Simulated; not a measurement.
# Lu2Br2O2, a composed functional: a self-consistent calculation at fixed positions

Program: an electronic-structure code (development build), plane waves with its own PAW datasets. The cell is strained, with displaced atoms. It was generated, and needn't be a real material.

## Input

Lengths are in Å, energies in eV and positions fractional. Keys for the starting density, mixing and convergence are left out.

```yaml
crystal:
  lattice:
    - [3.777693, -0.06167, 0.033886]
    - [-0.06167, 3.764217, -0.037851]
    - [0.075197, -0.083995, 8.380744]
  atoms:
    - { symbol: Lu, position: [0.764388, 0.750491, 0.36693] }
    - { symbol: Lu, position: [0.273964, 0.264999, 0.628649] }
    - { symbol: Br, position: [0.29386, 0.260668, 0.166471] }
    - { symbol: Br, position: [0.752994, 0.748794, 0.811008] }
    - { symbol: O, position: [0.747544, 0.236873, 0.49743] }
    - { symbol: O, position: [0.24747, 0.765625, 0.490974] }
kpoints:
  mp_grid: { grid: [5, 5, 2], shift: [0.5, 0.5, 0.5] }
magnetization:
  spin_polarized: false
scf:
  occupations: { method: fermi_dirac, width: 0.0331 }
  lower_state_search: "off"
hamiltonian:
  pseudopotentials: { kind: paw }
  xc: { exchange: { b88: 0.69, slater: 0.31 }, correlation: lyp }
basis:
  ecutwfc: 420
```

## Result

- Free energy: -35930.5056 eV per cell, -5988.4176 eV per atom (its zero depends on the PAW datasets)
- Energy extrapolated to zero smearing: -35930.5056 eV per cell
- Valence electrons: 76
- k-points at the start of the run: 25
- Spin: not polarised

Electrons near each atom are the smooth valence density's integral over a sphere (radii in Å: Lu 1.40, Br 1.40, O 0.95). The spheres may overlap, only waves up to 11 Å⁻¹ are summed, and the values aren't ionic charges.

| Atom | Electrons |
|---|---|
| Lu 1 | 23.13 |
| Lu 2 | 23.08 |
| Br 3 | 6.11 |
| Br 4 | 6.13 |
| O 5 | 5.82 |
| O 6 | 5.81 |

Long-wave Fourier components of the smooth valence density, as its integral over the cell times exp(-iG·r), in electrons:

| h k l | d, Å | Re | Im |
|---|---|---|---|
| 0 0 1 | 8.379 | -38.1 | -0.50 |
| 0 0 2 | 4.189 | 2.29 | -0.11 |
| 1 0 0 | 3.776 | -2.19 | 0.29 |
| 0 1 0 | 3.762 | -1.15 | 0.09 |
| 1 0 1 | 3.465 | 20.5 | -2.43 |
| 0 1 -1 | 3.458 | -20.5 | 1.02 |
| 1 0 -1 | 3.420 | -19.9 | 2.19 |
| 0 1 1 | 3.407 | 20.8 | -1.27 |
| 1 0 2 | 2.829 | -36.2 | 3.10 |
| 0 1 -2 | 2.827 | 38.4 | -3.33 |
| 0 0 3 | 2.793 | 12.5 | -0.89 |
| 1 0 -2 | 2.781 | 36.3 | -6.03 |
| 0 1 2 | 2.772 | -35.9 | 0.29 |
| 1 -1 0 | 2.709 | 28.3 | -3.05 |

This state isn't known to be the ground state.
